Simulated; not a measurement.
# LaB6, PBE: a self-consistent calculation at fixed positions

Program: an electronic-structure code (development build), plane waves with its own PAW datasets. The cell is a known structure type with other elements put in, then strained and with its atoms displaced. It was generated, and needn't be a real material.

## Input

Lengths are in Å, energies in eV and positions fractional. Keys for the starting density, mixing and convergence are left out.

```yaml
crystal:
  lattice:
    - [4.133368, -0.16264, -0.022246]
    - [-0.16264, 4.093882, 0.023517]
    - [-0.022246, 0.023517, 4.138878]
  atoms:
    - { symbol: La, position: [0.023943, 0.974461, 0.989605] }
    - { symbol: B, position: [0.493902, 0.497165, 0.18395] }
    - { symbol: B, position: [0.529204, 0.456312, 0.819365] }
    - { symbol: B, position: [0.201382, 0.501019, 0.501187] }
    - { symbol: B, position: [0.827666, 0.467962, 0.509907] }
    - { symbol: B, position: [0.48065, 0.225856, 0.510792] }
    - { symbol: B, position: [0.502203, 0.793791, 0.453099] }
kpoints:
  mp_grid: { grid: [5, 5, 4], shift: [0.5, 0.0, 0.0] }
magnetization:
  spin_polarized: false
scf:
  occupations: { method: fermi_dirac }
  lower_state_search: "off"
hamiltonian:
  pseudopotentials: { kind: paw }
  xc: pbe
basis:
  ecutwfc: 420
```

## Result

- Free energy: -7187.8112 eV per cell, -1026.8302 eV per atom (its zero depends on the PAW datasets)
- Energy extrapolated to zero smearing: -7187.7964 eV per cell
- Valence electrons: 29
- k-points at the start of the run: 51
- Spin: not polarised

Electrons near each atom are the smooth valence density's integral over a sphere (radii in Å: La 1.40, B 1.15). The spheres may overlap, only waves up to 11 Å⁻¹ are summed, and the values aren't ionic charges.

| Atom | Electrons |
|---|---|
| La 1 | 8.25 |
| B 2 | 3.72 |
| B 3 | 3.64 |
| B 4 | 3.76 |
| B 5 | 3.53 |
| B 6 | 3.80 |
| B 7 | 3.38 |

Long-wave Fourier components of the smooth valence density, as its integral over the cell times exp(-iG·r), in electrons:

| h k l | d, Å | Re | Im |
|---|---|---|---|
| 0 0 1 | 4.138 | -0.21 | 0.08 |
| 1 0 0 | 4.123 | -0.44 | -1.03 |
| 0 1 0 | 4.084 | -1.06 | -0.06 |
| 1 -1 0 | 3.023 | 4.82 | -1.70 |
| 1 0 -1 | 2.936 | 4.50 | -0.85 |
| 0 1 1 | 2.923 | 5.54 | 0.95 |
| 1 0 1 | 2.906 | 3.86 | 0.46 |
| 0 1 -1 | 2.891 | 3.90 | 0.71 |
| 1 1 0 | 2.794 | 4.51 | 0.28 |
| 1 -1 -1 | 2.459 | 3.78 | -1.18 |
| 1 -1 1 | 2.424 | 5.44 | -0.98 |
| 1 1 1 | 2.316 | 3.71 | 0.12 |
| 1 1 -1 | 2.315 | 4.32 | -0.19 |
| 0 0 2 | 2.069 | 3.18 | 0.38 |

This state isn't known to be the ground state.
